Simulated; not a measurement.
# YGe2Rh2, HSE06: a self-consistent calculation at fixed positions

Program: an electronic-structure code (development build), plane waves with its own PAW datasets. The cell is strained, with displaced atoms. It was generated, and needn't be a real material.

## Input

Lengths are in Å, energies in eV and positions fractional. Keys for the starting density, mixing and convergence are left out.

```yaml
crystal:
  lattice:
    - [-0.0649, 3.977518, 0.038483]
    - [3.968199, -0.0649, 0.147085]
    - [1.768698, 1.908441, -4.874714]
  atoms:
    - { symbol: "Y", position: [0.010908, 0.012902, 0.01862], spin: 0.0 }
    - { symbol: Ge, position: [0.402937, 0.357605, 0.266992], spin: 0.0 }
    - { symbol: Ge, position: [0.603448, 0.637056, 0.743881], spin: 0.0 }
    - { symbol: Rh, position: [0.801873, 0.251142, 0.469814], spin: 1.0 }
    - { symbol: Rh, position: [0.24903, 0.716785, 0.510599], spin: 1.0 }
kpoints:
  mp_grid: { grid: [3, 3, 2], shift: [0, 0, 0] }
magnetization:
  spin_polarized: true
scf:
  occupations: { method: fermi_dirac, width: 0.1291 }
hamiltonian:
  pseudopotentials: { kind: paw }
  xc: hse06
basis:
  ecutwfc: 420
```

## Result

The hybrid ran on the mesh above. Its free energy and density were then corrected to a 5×5×4 mesh, by adding the change that a PBE run showed between the two meshes.

- Free energy: -25255.9792 eV per cell, -5051.1958 eV per atom (its zero depends on the PAW datasets)
- Valence electrons: 73
- k-points at the start of the run: 10
- Spin: collinear, with every site's spin moment under 0.01 μB

Electrons near each atom are the smooth valence density's integral over a sphere (radii in Å: Y 1.40, Ge 1.40, Rh 1.40). The spheres may overlap, only waves up to 11 Å⁻¹ are summed, and the values aren't ionic charges.

| Atom | Electrons |
|---|---|
| Y 1 | 8.92 |
| Ge 2 | 14.05 |
| Ge 3 | 13.71 |
| Rh 4 | 16.94 |
| Rh 5 | 16.96 |

Long-wave Fourier components of the smooth valence density, as its integral over the cell times exp(-iG·r), in electrons:

| h k l | d, Å | Re | Im |
|---|---|---|---|
| 0 0 1 | 4.957 | -22.0 | -2.63 |
| 0 1 0 | 3.774 | -10.0 | -1.06 |
| 1 0 0 | 3.717 | -6.84 | -0.76 |
| 1 0 1 | 3.663 | -5.92 | -0.48 |
| 0 1 1 | 3.586 | -9.65 | -1.08 |
| 1 -1 0 | 2.853 | 3.17 | 4.75 |
| 1 1 1 | 2.759 | 2.95 | -1.97 |
| 0 1 -1 | 2.635 | 23.5 | 1.06 |
| 1 0 -1 | 2.568 | 10.4 | 1.57 |
| 1 0 2 | 2.515 | 17.5 | -2.53 |
| 1 -1 1 | 2.515 | 16.4 | -3.65 |
| 1 1 0 | 2.482 | 22.2 | -1.61 |
| 0 0 2 | 2.478 | 3.88 | 2.36 |
| 0 1 2 | 2.449 | 18.9 | -1.31 |

This state isn't known to be the ground state.
